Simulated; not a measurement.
# SiF4, a composed functional: a self-consistent calculation at fixed positions

Program: an electronic-structure code (development build), plane waves with its own PAW datasets. The cell matches entry 1010134 of the Crystallography Open Database, at 1.036 times its volume per atom.

## Input

Lengths are in Å, energies in eV and positions fractional. Keys for the starting density, mixing and convergence are left out.

```yaml
crystal:
  lattice:
    - [-2.73693, 2.73693, 2.73693]
    - [2.73693, -2.73693, 2.73693]
    - [2.73693, 2.73693, -2.73693]
  atoms:
    - { symbol: Si, position: [0.0, 0.0, 0.0] }
    - { symbol: F, position: [0.344, 0.344, 0.344] }
    - { symbol: F, position: [0.656, 0.0, 0.0] }
    - { symbol: F, position: [0.0, 0.0, 0.656] }
    - { symbol: F, position: [0.0, 0.656, 0.0] }
kpoints:
  mp_grid: { grid: [5, 5, 5], shift: [0.0, 0.0, 0.0] }
magnetization:
  spin_polarized: false
scf:
  occupations: { method: gaussian, width: 0.1286 }
  lower_state_search: "off"
hamiltonian:
  pseudopotentials: { kind: paw }
  xc: { exchange: r2scan, correlation: pbe }
basis:
  ecutwfc: 500
```

## Result

- Free energy: -3883.0562 eV per cell, -776.6112 eV per atom (its zero depends on the PAW datasets)
- Energy extrapolated to zero smearing: -3883.0562 eV per cell
- Valence electrons: 32
- k-points at the start of the run: 10
- Spin: not polarised

Electrons near each atom are the smooth valence density's integral over a sphere (radii in Å: Si 1.40, F 0.96). The spheres may overlap, only waves up to 11 Å⁻¹ are summed, and the values aren't ionic charges.

| Atom | Electrons |
|---|---|
| Si 1 | 7.11 |
| F 2 | 6.81 |
| F 3 | 6.81 |
| F 4 | 6.81 |
| F 5 | 6.81 |

Long-wave Fourier components of the smooth valence density, as its integral over the cell times exp(-iG·r), in electrons:

| h k l | d, Å | Re | Im |
|---|---|---|---|
| 0 0 1 | 3.871 | 6.78 | 0.00 |
| 0 1 0 | 3.871 | 6.78 | 0.00 |
| 0 1 -1 | 3.871 | 6.78 | 0.00 |
| 1 0 0 | 3.871 | 6.78 | 0.00 |
| 1 0 -1 | 3.871 | 6.78 | 0.00 |
| 1 -1 0 | 3.871 | 6.78 | 0.00 |
| 1 1 -1 | 2.737 | -10.9 | 0.00 |
| 1 -1 1 | 2.737 | -10.9 | 0.00 |
| 1 -1 -1 | 2.737 | -10.9 | 0.00 |
| 0 1 1 | 2.235 | -1.98 | 11.7 |
| 0 1 -2 | 2.235 | -1.98 | 11.7 |
| 1 0 1 | 2.235 | -1.98 | 11.7 |
| 1 0 -2 | 2.235 | -1.98 | 11.7 |
| 1 -2 0 | 2.235 | -1.98 | 11.7 |

This state isn't known to be the ground state.
